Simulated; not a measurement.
# I2O4Sr2Bi2, r2SCAN: a self-consistent calculation at fixed positions

Program: an electronic-structure code (development build), plane waves with its own PAW datasets. The cell is strained, with displaced atoms. It was generated, and needn't be a real material.

## Input

Lengths are in Å, energies in eV and positions fractional. Keys for the starting density, mixing and convergence are left out.

```yaml
crystal:
  lattice:
    - [5.921797, 0.060263, -0.056936]
    - [2.891451, -6.760281, -0.058042]
    - [0.055618, -0.025068, -5.78141]
  atoms:
    - { symbol: I, position: [0.749953, 0.511708, 0.741045] }
    - { symbol: I, position: [0.237779, 0.492038, 0.241434] }
    - { symbol: O, position: [0.265137, 0.999298, 0.016707] }
    - { symbol: O, position: [0.761274, 0.003899, 0.499974] }
    - { symbol: O, position: [0.76596, 0.994357, 0.982852] }
    - { symbol: O, position: [0.265263, 0.995377, 0.490596] }
    - { symbol: Sr, position: [0.405289, 0.198958, 0.747222] }
    - { symbol: Sr, position: [0.596002, 0.810125, 0.243993] }
    - { symbol: Bi, position: [0.080571, 0.851219, 0.745963] }
    - { symbol: Bi, position: [0.927943, 0.153838, 0.251454] }
kpoints:
  mp_grid: { grid: [4, 3, 3], shift: [0.5, 0.5, 0.0] }
magnetization:
  spin_polarized: false
scf:
  occupations: { method: fermi_dirac }
  lower_state_search: "off"
hamiltonian:
  pseudopotentials: { kind: paw }
  xc: r2scan
basis:
  ecutwfc: 500
```

## Result

- Free energy: -49271.8176 eV per cell, -4927.1818 eV per atom (its zero depends on the PAW datasets)
- Energy extrapolated to zero smearing: -49271.8176 eV per cell
- Valence electrons: 108
- k-points at the start of the run: 18
- Spin: not polarised

Electrons near each atom are the smooth valence density's integral over a sphere (radii in Å: I 1.40, O 0.95, Sr 1.40, Bi 1.40). The spheres may overlap, only waves up to 11 Å⁻¹ are summed, and the values aren't ionic charges.

| Atom | Electrons |
|---|---|
| I 1 | 15.16 |
| I 2 | 15.16 |
| O 3 | 5.65 |
| O 4 | 5.66 |
| O 5 | 5.66 |
| O 6 | 5.65 |
| Sr 7 | 8.06 |
| Sr 8 | 8.13 |
| Bi 9 | 12.64 |
| Bi 10 | 12.62 |

Long-wave Fourier components of the smooth valence density, as its integral over the cell times exp(-iG·r), in electrons:

| h k l | d, Å | Re | Im |
|---|---|---|---|
| 0 1 0 | 6.789 | 13.4 | 0.24 |
| 0 0 1 | 5.780 | -0.33 | -0.34 |
| 1 0 0 | 5.468 | 9.52 | -0.48 |
| 1 1 0 | 5.386 | 5.94 | -0.60 |
| 0 1 1 | 4.421 | -6.70 | -0.07 |
| 0 1 -1 | 4.382 | 6.35 | 0.66 |
| 1 0 1 | 4.001 | -10.3 | -2.23 |
| 1 1 1 | 3.983 | 6.41 | 2.54 |
| 1 0 -1 | 3.944 | 9.92 | -0.02 |
| 1 1 -1 | 3.900 | -7.81 | -0.29 |
| 1 -1 0 | 3.632 | 5.52 | 0.07 |
| 1 2 0 | 3.561 | 9.35 | -0.32 |
| 0 2 0 | 3.395 | 27.8 | 0.58 |
| 1 -1 1 | 3.082 | 45.2 | 2.68 |

This state isn't known to be the ground state.
